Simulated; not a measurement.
# Ru2TbSi2, PBE: a self-consistent calculation at fixed positions

Program: an electronic-structure code (development build), plane waves with its own PAW datasets. The cell matches entry 1537708 of the Crystallography Open Database, at 1.039 times its volume per atom.

## Input

Lengths are in Å, energies in eV and positions fractional. Keys for the starting density, mixing and convergence are left out.

```yaml
crystal:
  lattice:
    - [0.0, 4.181193, 0.0]
    - [4.181193, 0.0, 0.0]
    - [2.090596, 2.090596, -4.821336]
  atoms:
    - { symbol: Ru, position: [0.75, 0.25, 0.5] }
    - { symbol: Ru, position: [0.25, 0.75, 0.5] }
    - { symbol: Tb, position: [0.0, 0.0, 0.0] }
    - { symbol: Si, position: [0.371, 0.371, 0.258] }
    - { symbol: Si, position: [0.629, 0.629, 0.742] }
kpoints:
  mp_grid: { grid: [5, 5, 4], shift: [0.0, 0.0, 0.0] }
magnetization:
  spin_polarized: false
scf:
  occupations: { method: fermi_dirac }
  lower_state_search: "off"
hamiltonian:
  pseudopotentials: { kind: paw }
  xc: pbe
basis:
  ecutwfc: 420
```

## Result

- Free energy: -22971.8820 eV per cell, -4594.3764 eV per atom (its zero depends on the PAW datasets)
- Energy extrapolated to zero smearing: -22971.4352 eV per cell
- Valence electrons: 59
- k-points at the start of the run: 33
- Spin: not polarised

Electrons near each atom are the smooth valence density's integral over a sphere (radii in Å: Ru 1.40, Tb 1.40, Si 1.40). The spheres may overlap, only waves up to 11 Å⁻¹ are summed, and the values aren't ionic charges.

| Atom | Electrons |
|---|---|
| Ru 1 | 15.42 |
| Ru 2 | 15.42 |
| Tb 3 | 16.85 |
| Si 4 | 3.92 |
| Si 5 | 3.92 |

Long-wave Fourier components of the smooth valence density, as its integral over the cell times exp(-iG·r), in electrons:

| h k l | d, Å | Re | Im |
|---|---|---|---|
| 0 0 1 | 4.821 | -11.2 | 0.00 |
| 0 1 0 | 3.836 | 11.1 | 0.00 |
| 1 0 0 | 3.836 | 11.1 | 0.00 |
| 0 1 1 | 3.836 | 11.1 | 0.00 |
| 1 0 1 | 3.836 | 11.1 | 0.00 |
| 1 1 1 | 2.957 | -5.52 | 0.00 |
| 1 -1 0 | 2.957 | -5.52 | 0.00 |
| 0 1 2 | 2.548 | 11.0 | 0.00 |
| 0 1 -1 | 2.548 | 11.0 | 0.00 |
| 1 0 2 | 2.548 | 11.0 | 0.00 |
| 1 0 -1 | 2.548 | 11.0 | 0.00 |
| 1 1 0 | 2.520 | 26.0 | 0.00 |
| 1 1 2 | 2.520 | 26.0 | 0.00 |
| 1 -1 1 | 2.520 | 26.0 | 0.00 |

This state isn't known to be the ground state.
